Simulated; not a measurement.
# F2Pb2, a composed functional: a self-consistent calculation at fixed positions

Program: an electronic-structure code (development build), plane waves with its own PAW datasets. The cell is a known structure type with other elements put in, then strained and with its atoms displaced. It was generated, and needn't be a real material.

## Input

Lengths are in Å, energies in eV and positions fractional. Keys for the starting density, mixing and convergence are left out.

```yaml
crystal:
  lattice:
    - [3.92265, -0.040773, 0.141003]
    - [-0.040773, 3.812509, 0.051506]
    - [0.228236, 0.083371, 6.137799]
  atoms:
    - { symbol: F, position: [0.246683, 0.256795, 0.854311] }
    - { symbol: F, position: [0.77488, 0.741736, 0.130425] }
    - { symbol: Pb, position: [0.238362, 0.246362, 0.263281] }
    - { symbol: Pb, position: [0.745317, 0.762021, 0.74771] }
kpoints:
  mp_grid: { grid: [5, 5, 3], shift: [0.5, 0.0, 0.5] }
magnetization:
  spin_polarized: false
scf:
  occupations: { method: fermi_dirac }
  lower_state_search: "off"
hamiltonian:
  pseudopotentials: { kind: paw }
  xc:
    exchange: { pbe: { weight: 1.0, kappa: 1.272, mu: 0.1845 } }
    correlation: pbesol
basis:
  ecutwfc: 420
```

## Result

- Free energy: -25357.5019 eV per cell, -6339.3755 eV per atom (its zero depends on the PAW datasets)
- Energy extrapolated to zero smearing: -25357.4485 eV per cell
- Valence electrons: 42
- k-points at the start of the run: 38
- Spin: not polarised

Electrons near each atom are the smooth valence density's integral over a sphere (radii in Å: F 0.96, Pb 1.40). The spheres may overlap, only waves up to 11 Å⁻¹ are summed, and the values aren't ionic charges.

| Atom | Electrons |
|---|---|
| F 1 | 6.63 |
| F 2 | 6.64 |
| Pb 3 | 11.79 |
| Pb 4 | 11.79 |

Long-wave Fourier components of the smooth valence density, as its integral over the cell times exp(-iG·r), in electrons:

| h k l | d, Å | Re | Im |
|---|---|---|---|
| 0 0 1 | 6.124 | 7.40 | 0.44 |
| 1 0 0 | 3.914 | 1.50 | -0.05 |
| 0 1 0 | 3.811 | 0.33 | -0.02 |
| 1 0 1 | 3.414 | -7.24 | -0.47 |
| 0 1 1 | 3.277 | -7.74 | 1.41 |
| 0 1 -1 | 3.195 | 6.72 | 0.51 |
| 1 0 -1 | 3.193 | 7.78 | 2.25 |
| 0 0 2 | 3.062 | -16.9 | 0.86 |
| 1 -1 0 | 2.762 | 23.9 | 0.30 |
| 1 1 0 | 2.700 | -23.5 | 0.33 |
| 1 -1 1 | 2.548 | 4.38 | -0.16 |
| 1 1 1 | 2.538 | -6.34 | 0.08 |
| 1 0 2 | 2.502 | 10.5 | 0.26 |
| 1 -1 -1 | 2.489 | 6.96 | -0.92 |

This state isn't known to be the ground state.
